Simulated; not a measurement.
# Hf2O4, PBE: a self-consistent calculation at fixed positions

Program: an electronic-structure code (development build), plane waves with its own PAW datasets. The cell is strained, with displaced atoms. It was generated, and needn't be a real material.

## Input

Lengths are in Å, energies in eV and positions fractional. Keys for the starting density, mixing and convergence are left out.

```yaml
crystal:
  lattice:
    - [-2.548799, 0.004086, 2.561306]
    - [2.557782, 0.016295, 2.570288]
    - [0.012209, 5.234053, 0.020381]
  atoms:
    - { symbol: Hf, position: [0.985818, 0.997472, 0.983489] }
    - { symbol: Hf, position: [0.478476, 0.493132, 0.504084] }
    - { symbol: O, position: [0.946438, 0.475617, 0.284443] }
    - { symbol: O, position: [0.524193, 0.991094, 0.763215] }
    - { symbol: O, position: [0.961124, 0.497324, 0.74719] }
    - { symbol: O, position: [0.499153, 0.088333, 0.254048] }
kpoints:
  mp_grid: { grid: [5, 5, 4], shift: [0.0, 0.0, 0.0] }
magnetization:
  spin_polarized: false
scf:
  occupations: { method: tetrahedron }
  lower_state_search: "off"
hamiltonian:
  pseudopotentials: { kind: paw }
  xc: pbe
basis:
  ecutwfc: 420
```

## Result

- Free energy: -33721.2218 eV per cell, -5620.2036 eV per atom (its zero depends on the PAW datasets)
- Valence electrons: 76
- k-points at the start of the run: 51
- Spin: not polarised

Electrons near each atom are the smooth valence density's integral over a sphere (radii in Å: Hf 1.40, O 0.95). The spheres may overlap, only waves up to 11 Å⁻¹ are summed, and the values aren't ionic charges.

| Atom | Electrons |
|---|---|
| Hf 1 | 23.99 |
| Hf 2 | 24.26 |
| O 3 | 5.77 |
| O 4 | 5.82 |
| O 5 | 5.81 |
| O 6 | 5.79 |

Long-wave Fourier components of the smooth valence density, as its integral over the cell times exp(-iG·r), in electrons:

| h k l | d, Å | Re | Im |
|---|---|---|---|
| 0 0 1 | 5.234 | -1.12 | 2.91 |
| 0 1 0 | 3.626 | -0.73 | -3.75 |
| 1 0 0 | 3.613 | -0.28 | 2.72 |
| 0 1 1 | 2.993 | 32.6 | 3.06 |
| 1 0 1 | 2.977 | 32.5 | 5.18 |
| 1 0 -1 | 2.970 | 33.3 | 1.97 |
| 0 1 -1 | 2.968 | 38.9 | -0.59 |
| 0 0 2 | 2.617 | 15.0 | 4.96 |
| 1 1 0 | 2.566 | 15.6 | 3.95 |
| 1 -1 0 | 2.553 | 15.5 | -0.43 |
| 1 1 1 | 2.311 | 1.19 | 0.23 |
| 1 -1 -1 | 2.299 | 3.24 | -1.31 |
| 1 1 -1 | 2.297 | -0.04 | -1.61 |
| 1 -1 1 | 2.291 | -2.15 | 1.22 |

This state isn't known to be the ground state.
